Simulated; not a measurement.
# Au4F5BrHo3In3, a composed functional: a self-consistent calculation at fixed positions

Program: an electronic-structure code (development build), plane waves with its own PAW datasets. The cell is a stack of two films. It was generated, and needn't be a real material.

## Input

Lengths are in Å, energies in eV and positions fractional. Keys for the starting density, mixing and convergence are left out.

```yaml
crystal:
  lattice:
    - [8.007251, -0.040861, -0.021093]
    - [0.201574, -3.913332, -0.021334]
    - [-0.030107, 0.059422, 11.241404]
  atoms:
    - { symbol: Au, position: [0.362748, 0.460698, 0.030734] }
    - { symbol: F, position: [0.320075, 0.145508, 0.171221] }
    - { symbol: F, position: [0.957986, 0.484274, 0.234546] }
    - { symbol: F, position: [0.862247, 0.958531, 0.026918] }
    - { symbol: F, position: [0.688438, 0.086969, 0.319276] }
    - { symbol: F, position: [0.590202, 0.533974, 0.092719] }
    - { symbol: Br, position: [0.861807, 0.469117, 0.033072] }
    - { symbol: Ho, position: [0.709038, 0.124997, 0.689708] }
    - { symbol: Ho, position: [0.323076, 0.138202, 0.451489] }
    - { symbol: Ho, position: [0.205017, 0.121011, 0.795997] }
    - { symbol: In, position: [0.53, 0.634888, 0.888973] }
    - { symbol: In, position: [0.664095, 0.637673, 0.452682] }
    - { symbol: In, position: [0.035362, 0.626447, 0.59252] }
    - { symbol: Au, position: [0.409998, 0.640371, 0.642269] }
    - { symbol: Au, position: [0.916024, 0.638709, 0.835521] }
    - { symbol: Au, position: [0.919363, 0.121786, 0.450421] }
kpoints:
  mp_grid: { grid: [3, 5, 2], shift: [0.0, 0.0, 0.0] }
magnetization:
  spin_polarized: false
scf:
  occupations: { method: fermi_dirac }
hamiltonian:
  pseudopotentials: { kind: paw }
  xc: { exchange: r2scan, correlation: pbesol }
basis:
  ecutwfc: 500
```

## Result

- Free energy: -110440.2771 eV per cell, -6902.5173 eV per atom (its zero depends on the PAW datasets)
- Energy extrapolated to zero smearing: -110439.6460 eV per cell
- Valence electrons: 220
- k-points at the start of the run: 16
- Spin: not polarised

Electrons near each atom are the smooth valence density's integral over a sphere (radii in Å: Au 1.40, F 0.96, Br 1.40, Ho 1.40, In 1.40). The spheres may overlap, only waves up to 11 Å⁻¹ are summed, and the values aren't ionic charges.

| Atom | Electrons |
|---|---|
| Au 1 | 18.15 |
| F 2 | 6.70 |
| F 3 | 6.61 |
| F 4 | 6.76 |
| F 5 | 6.65 |
| F 6 | 6.77 |
| Br 7 | 6.37 |
| Ho 8 | 18.89 |
| Ho 9 | 18.80 |
| Ho 10 | 18.83 |
| In 11 | 11.77 |
| In 12 | 11.38 |
| In 13 | 11.57 |
| Au 14 | 17.98 |
| Au 15 | 18.00 |
| Au 16 | 17.86 |

Long-wave Fourier components of the smooth valence density, as its integral over the cell times exp(-iG·r), in electrons:

| h k l | d, Å | Re | Im |
|---|---|---|---|
| 0 0 1 | 11.241 | -15.0 | 38.2 |
| 1 0 0 | 7.995 | -6.14 | 2.51 |
| 1 0 -1 | 6.529 | -10.0 | -7.45 |
| 1 0 1 | 6.500 | -2.22 | -2.52 |
| 0 0 2 | 5.620 | 17.8 | 3.51 |
| 1 0 -2 | 4.608 | -3.14 | -21.3 |
| 1 0 2 | 4.588 | -15.8 | 13.0 |
| 2 0 0 | 3.997 | -7.44 | 40.3 |
| 0 1 0 | 3.912 | -8.62 | -11.5 |
| 2 0 -1 | 3.772 | -3.00 | 8.32 |
| 2 0 1 | 3.761 | 14.0 | 4.91 |
| 0 0 3 | 3.747 | -9.08 | -33.4 |
| 0 1 -1 | 3.707 | -12.6 | 12.5 |
| 0 1 1 | 3.683 | -46.1 | 9.05 |

This state isn't known to be the ground state.
